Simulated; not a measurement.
# Pt4Pr2, a composed functional: a self-consistent calculation at fixed positions

Program: an electronic-structure code (development build), plane waves with its own PAW datasets. The cell is a known structure type with other elements put in, at an estimated volume. It was generated, and needn't be a real material.

## Input

Lengths are in Å, energies in eV and positions fractional. Keys for the starting density, mixing and convergence are left out.

```yaml
crystal:
  lattice:
    - [0.0, 3.900656, 3.900656]
    - [3.900656, 0.0, 3.900656]
    - [3.900656, 3.900656, 0.0]
  atoms:
    - { symbol: Pt, position: [0.625, 0.625, 0.625] }
    - { symbol: Pt, position: [0.125, 0.625, 0.625] }
    - { symbol: Pt, position: [0.625, 0.625, 0.125] }
    - { symbol: Pt, position: [0.625, 0.125, 0.625] }
    - { symbol: Pr, position: [0.0, 0.0, 0.0] }
    - { symbol: Pr, position: [0.25, 0.25, 0.25] }
kpoints:
  mp_grid: { grid: [2, 2, 2], shift: [0, 0, 0] }
magnetization:
  spin_polarized: false
scf:
  occupations: { method: fermi_dirac, width: 0.0219 }
hamiltonian:
  pseudopotentials: { kind: paw }
  xc:
    exchange: pbe
    correlation: pbe
    exx: { coeff: 0.328, omega: 0.122 }
basis:
  ecutwfc: 420
```

## Result

The hybrid ran on the mesh above. Its free energy and density were then corrected to a 4×4×4 mesh, by adding the change that a PBE run showed between the two meshes.

- Free energy: -63984.3168 eV per cell, -10664.0528 eV per atom (its zero depends on the PAW datasets)
- Valence electrons: 98
- k-points at the start of the run: 3
- Spin: not polarised

Electrons near each atom are the smooth valence density's integral over a sphere (radii in Å: Pt 1.40, Pr 1.40). The spheres may overlap, only waves up to 11 Å⁻¹ are summed, and the values aren't ionic charges.

| Atom | Electrons |
|---|---|
| Pt 1 | 17.14 |
| Pt 2 | 17.14 |
| Pt 3 | 17.14 |
| Pt 4 | 17.14 |
| Pr 5 | 10.35 |
| Pr 6 | 10.35 |

Long-wave Fourier components of the smooth valence density, as its integral over the cell times exp(-iG·r), in electrons:

| h k l | d, Å | Re | Im |
|---|---|---|---|
| 0 0 1 | 4.504 | -11.7 | 11.7 |
| 0 1 0 | 4.504 | -11.7 | 11.7 |
| 1 0 0 | 4.504 | -11.7 | 11.7 |
| 1 1 1 | 4.504 | -11.7 | -11.7 |
| 0 1 -1 | 2.758 | 9.60 | 0.00 |
| 1 0 -1 | 2.758 | 9.60 | 0.00 |
| 1 1 2 | 2.758 | 9.60 | 0.00 |
| 1 2 1 | 2.758 | 9.60 | 0.00 |
| 1 -1 0 | 2.758 | 9.60 | 0.00 |
| 2 1 1 | 2.758 | 9.60 | 0.00 |
| 0 1 2 | 2.352 | 15.3 | 15.3 |
| 0 2 1 | 2.352 | 15.3 | 15.3 |
| 1 0 2 | 2.352 | 15.3 | 15.3 |
| 1 1 -1 | 2.352 | 15.3 | -15.3 |

This state isn't known to be the ground state.
